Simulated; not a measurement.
# BaMg2Si2Li2, a composed functional: a self-consistent calculation at fixed positions

Program: an electronic-structure code (development build), plane waves with its own PAW datasets. The cell is a crystal's, with a point defect. It was generated, and needn't be a real material.

## Input

Lengths are in Å, energies in eV and positions fractional. Keys for the starting density, mixing and convergence are left out.

```yaml
crystal:
  lattice:
    - [2.268094, 3.944644, -0.023409]
    - [-2.280166, 3.951614, -0.004231]
    - [-2.31252, 1.289254, 8.693428]
  atoms:
    - { symbol: Ba, position: [0.006694, 0.999224, 0.989642] }
    - { symbol: Mg, position: [0.873161, 0.271428, 0.601891] }
    - { symbol: Si, position: [0.125622, 0.735871, 0.405702] }
    - { symbol: Li, position: [0.445515, 0.112139, 0.290521] }
    - { symbol: Li, position: [0.573941, 0.860447, 0.713405] }
    - { symbol: Mg, position: [0.757573, 0.484376, 0.277295] }
    - { symbol: Si, position: [0.212919, 0.520635, 0.720913] }
kpoints:
  mp_grid: { grid: [3, 3, 1], shift: [0, 0, 0] }
magnetization:
  spin_polarized: false
scf:
  occupations: { method: fermi_dirac }
hamiltonian:
  pseudopotentials: { kind: paw }
  xc:
    exchange: hjs_pbesol
    correlation: pbesol
    exx: { coeff: 0.261, omega: 0.212 }
basis:
  ecutwfc: 420
```

## Result

The hybrid ran on the mesh above. Its free energy and density were then corrected to a 5×5×2 mesh, by adding the change that a PBEsol run showed between the two meshes.

- Free energy: -11384.7101 eV per cell, -1626.3872 eV per atom (its zero depends on the PAW datasets)
- Valence electrons: 44
- k-points at the start of the run: 5
- Spin: not polarised

Electrons near each atom are the smooth valence density's integral over a sphere (radii in Å: Ba 1.40, Mg 1.40, Si 1.40, Li 1.40). The spheres may overlap, only waves up to 11 Å⁻¹ are summed, and the values aren't ionic charges.

| Atom | Electrons |
|---|---|
| Ba 1 | 7.36 |
| Mg 2 | 8.92 |
| Si 3 | 3.09 |
| Li 4 | 2.76 |
| Li 5 | 2.82 |
| Mg 6 | 9.03 |
| Si 7 | 3.21 |

Long-wave Fourier components of the smooth valence density, as its integral over the cell times exp(-iG·r), in electrons:

| h k l | d, Å | Re | Im |
|---|---|---|---|
| 0 0 1 | 8.688 | -5.45 | -1.62 |
| 0 0 2 | 4.344 | -5.22 | -2.95 |
| 1 1 0 | 3.908 | 7.36 | -11.0 |
| 0 1 1 | 3.904 | 8.82 | 10.2 |
| 1 0 0 | 3.885 | 8.78 | 10.4 |
| 1 0 -1 | 3.779 | -3.70 | -7.61 |
| 0 1 0 | 3.773 | -3.04 | -6.09 |
| 1 1 1 | 3.771 | -2.64 | 6.50 |
| 1 1 -1 | 3.387 | 3.82 | 2.63 |
| 0 1 2 | 3.381 | 2.97 | -1.66 |
| 1 0 1 | 3.353 | 3.37 | -1.70 |
| 1 0 -2 | 3.158 | 4.21 | -1.21 |
| 0 1 -1 | 3.141 | 3.76 | -0.55 |
| 1 1 2 | 3.137 | 3.90 | 1.38 |

This state isn't known to be the ground state.
